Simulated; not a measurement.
# KMgF3, PBE: a self-consistent calculation at fixed positions

Program: an electronic-structure code (development build), plane waves with its own PAW datasets. The cell is strained, with displaced atoms. It was generated, and needn't be a real material.

## Input

Lengths are in Å, energies in eV and positions fractional. Keys for the starting density, mixing and convergence are left out.

```yaml
crystal:
  lattice:
    - [3.84227, -0.028799, 0.010983]
    - [-0.028799, 3.982492, -0.039931]
    - [0.010983, -0.039931, 3.77612]
  atoms:
    - { symbol: K, position: [0.505605, 0.510318, 0.534671] }
    - { symbol: Mg, position: [0.999746, 0.01771, 0.989401] }
    - { symbol: F, position: [0.466334, 0.986213, 0.001206] }
    - { symbol: F, position: [0.028859, 0.494231, 0.001285] }
    - { symbol: F, position: [0.037642, 0.017501, 0.507478] }
kpoints:
  mp_grid: { grid: [5, 5, 5], shift: [0.0, 0.0, 0.5] }
magnetization:
  spin_polarized: false
scf:
  occupations: { method: fermi_dirac }
  lower_state_search: "off"
hamiltonian:
  pseudopotentials: { kind: paw }
  xc: pbe
basis:
  ecutwfc: 420
```

## Result

- Free energy: -5893.9612 eV per cell, -1178.7922 eV per atom (its zero depends on the PAW datasets)
- Energy extrapolated to zero smearing: -5893.9612 eV per cell
- Valence electrons: 40
- k-points at the start of the run: 63
- Spin: not polarised

Electrons near each atom are the smooth valence density's integral over a sphere (radii in Å: K 1.40, Mg 1.40, F 0.96). The spheres may overlap, only waves up to 11 Å⁻¹ are summed, and the values aren't ionic charges.

| Atom | Electrons |
|---|---|
| K 1 | 7.92 |
| Mg 2 | 10.63 |
| F 3 | 6.80 |
| F 4 | 6.78 |
| F 5 | 6.81 |

Long-wave Fourier components of the smooth valence density, as its integral over the cell times exp(-iG·r), in electrons:

| h k l | d, Å | Re | Im |
|---|---|---|---|
| 0 1 0 | 3.982 | 7.73 | -0.85 |
| 1 0 0 | 3.842 | 7.67 | -3.64 |
| 0 0 1 | 3.776 | 7.92 | 2.02 |
| 1 -1 0 | 2.785 | 6.35 | 0.72 |
| 0 1 -1 | 2.768 | 6.07 | 0.08 |
| 1 1 0 | 2.745 | 6.11 | -3.83 |
| 0 1 1 | 2.712 | 6.02 | -0.50 |
| 1 0 1 | 2.700 | 6.18 | -1.27 |
| 1 0 -1 | 2.685 | 6.14 | -0.69 |
| 1 -1 1 | 2.261 | -10.9 | 3.07 |
| 1 1 -1 | 2.231 | -10.5 | -0.94 |
| 1 -1 -1 | 2.222 | -10.6 | 0.11 |
| 1 1 1 | 2.209 | -9.98 | 1.92 |
| 0 2 0 | 1.991 | 20.4 | -1.54 |

This state isn't known to be the ground state.
